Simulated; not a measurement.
# RbHgN3O6, PBE: a self-consistent calculation at fixed positions

Program: an electronic-structure code (development build), plane waves with its own PAW datasets. The cell matches entry 1010349 of the Crystallography Open Database, at 0.966 times its volume per atom.

## Input

Lengths are in Å, energies in eV and positions fractional. Keys for the starting density, mixing and convergence are left out.

```yaml
crystal:
  lattice:
    - [5.38667095, 0.0, 0.0]
    - [0.0, 5.38667095, 0.0]
    - [0.0, 0.0, 5.38667095]
  atoms:
    - { symbol: Rb, position: [0.0, 0.0, 0.0] }
    - { symbol: Hg, position: [0.5, 0.5, 0.5] }
    - { symbol: "N", position: [0.0, 0.5, 0.5] }
    - { symbol: "N", position: [0.5, 0.0, 0.5] }
    - { symbol: "N", position: [0.5, 0.5, 0.0] }
    - { symbol: O, position: [0.0, 0.24, 0.5] }
    - { symbol: O, position: [0.0, 0.76, 0.5] }
    - { symbol: O, position: [0.5, 0.0, 0.24] }
    - { symbol: O, position: [0.5, 0.0, 0.76] }
    - { symbol: O, position: [0.24, 0.5, 0.0] }
    - { symbol: O, position: [0.76, 0.5, 0.0] }
kpoints:
  mp_grid: { grid: [4, 4, 4], shift: [0.0, 0.0, 0.0] }
magnetization:
  spin_polarized: true
scf:
  occupations: { method: fermi_dirac, width: 0.1311 }
hamiltonian:
  pseudopotentials: { kind: paw }
  xc: pbe
basis:
  ecutwfc: 420
```

## Result

- Free energy: -21615.1007 eV per cell, -1965.0092 eV per atom (its zero depends on the PAW datasets)
- Energy extrapolated to zero smearing: -21614.8872 eV per cell
- Valence electrons: 80
- k-points at the start of the run: 11
- Spin: collinear
- Total spin moment of the cell: about 4.0 μB

Electrons near each atom are the smooth valence density's integral over a sphere (radii in Å: Rb 1.40, Hg 1.40, N 1.02, O 0.95). The spheres may overlap, only waves up to 11 Å⁻¹ are summed, and the values aren't ionic charges. The spin moments are the program's own, from other spheres that don't overlap.

| Atom | Electrons | Spin moment, μB |
|---|---|---|
| Rb 1 | 7.47 | 0.01 |
| Hg 2 | 18.48 | -0.02 |
| N 3 | 5.06 | 0.45 |
| N 4 | 5.06 | 0.45 |
| N 5 | 5.06 | 0.45 |
| O 6 | 5.56 | 0.20 |
| O 7 | 5.56 | 0.20 |
| O 8 | 5.56 | 0.20 |
| O 9 | 5.56 | 0.20 |
| O 10 | 5.56 | 0.20 |
| O 11 | 5.56 | 0.20 |

Long-wave Fourier components of the smooth valence density, as its integral over the cell times exp(-iG·r), in electrons:

| h k l | d, Å | Re | Im |
|---|---|---|---|
| 0 0 1 | 5.387 | -13.8 | 0.00 |
| 0 1 0 | 5.387 | -13.8 | 0.00 |
| 1 0 0 | 5.387 | -13.8 | 0.00 |
| 0 1 1 | 3.809 | 6.71 | 0.00 |
| 0 1 -1 | 3.809 | 6.71 | 0.00 |
| 1 0 1 | 3.809 | 6.71 | 0.00 |
| 1 0 -1 | 3.809 | 6.71 | 0.00 |
| 1 1 0 | 3.809 | 6.71 | 0.00 |
| 1 -1 0 | 3.809 | 6.71 | 0.00 |
| 1 1 1 | 3.110 | -0.69 | 0.00 |
| 1 1 -1 | 3.110 | -0.69 | 0.00 |
| 1 -1 1 | 3.110 | -0.69 | 0.00 |
| 1 -1 -1 | 3.110 | -0.69 | 0.00 |
| 0 0 2 | 2.693 | 31.0 | 0.00 |

This state isn't known to be the ground state.
